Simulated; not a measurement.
# OCH2, BLYP: a self-consistent calculation at fixed positions

Program: an electronic-structure code (development build), plane waves with its own PAW datasets. The system is an isolated atom, molecule or cluster in a periodic box.

## Input

Lengths are in Å, energies in eV and positions fractional. Keys for the starting density, mixing and convergence are left out.

```yaml
crystal:
  lattice:
    - [8.612465, 0.0, 0.0]
    - [0.0, 9.806373, 0.0]
    - [0.0, 0.0, 9.308923]
  atoms:
    - { symbol: O, position: [0.540906484, 0.599117945, 0.422529289] }
    - { symbol: C, position: [0.498310302, 0.49778848, 0.469746899] }
    - { symbol: H, position: [0.45645459, 0.482175932, 0.577695635] }
    - { symbol: H, position: [0.54354541, 0.400882055, 0.422304365] }
kpoints:
  mp_grid: { grid: [1, 1, 1], shift: [0.0, 0.0, 0.0] }
magnetization:
  spin_polarized: false
scf:
  occupations: { method: gaussian, width: 0.0842 }
  lower_state_search: "off"
hamiltonian:
  pseudopotentials: { kind: paw }
  xc: blyp
basis:
  ecutwfc: 420
```

## Result

- Free energy: -851.5088 eV per cell, -212.8772 eV per atom (its zero depends on the PAW datasets)
- Energy extrapolated to zero smearing: -851.5088 eV per cell
- Valence electrons: 12
- k-points at the start of the run: 1
- Spin: not polarised

Electrons near each atom are the smooth valence density's integral over a sphere (radii in Å: O 0.95, C 1.06, H 0.66). The spheres may overlap, only waves up to 11 Å⁻¹ are summed, and the values aren't ionic charges.

| Atom | Electrons |
|---|---|
| O 1 | 6.03 |
| C 2 | 5.36 |
| H 3 | 0.90 |
| H 4 | 0.86 |

Long-wave Fourier components of the smooth valence density, as its integral over the cell times exp(-iG·r), in electrons:

| h k l | d, Å | Re | Im |
|---|---|---|---|
| 0 1 0 | 9.806 | -10.2 | 2.85 |
| 0 0 1 | 9.309 | -10.5 | -3.52 |
| 1 0 0 | 8.613 | -11.1 | 1.50 |
| 0 1 1 | 6.751 | 10.3 | 0.37 |
| 0 1 -1 | 6.751 | 7.50 | -5.20 |
| 1 1 0 | 6.471 | 8.65 | -3.76 |
| 1 -1 0 | 6.471 | 10.2 | 1.52 |
| 1 0 1 | 6.322 | 10.6 | 2.00 |
| 1 0 -1 | 6.322 | 8.78 | -4.51 |
| 1 1 1 | 5.313 | -9.66 | 0.92 |
| 1 1 -1 | 5.313 | -5.59 | 5.44 |
| 1 -1 1 | 5.313 | -8.38 | -4.20 |
| 1 -1 -1 | 5.313 | -9.44 | 1.62 |
| 0 2 0 | 4.903 | 5.81 | -4.10 |

This state isn't known to be the ground state.
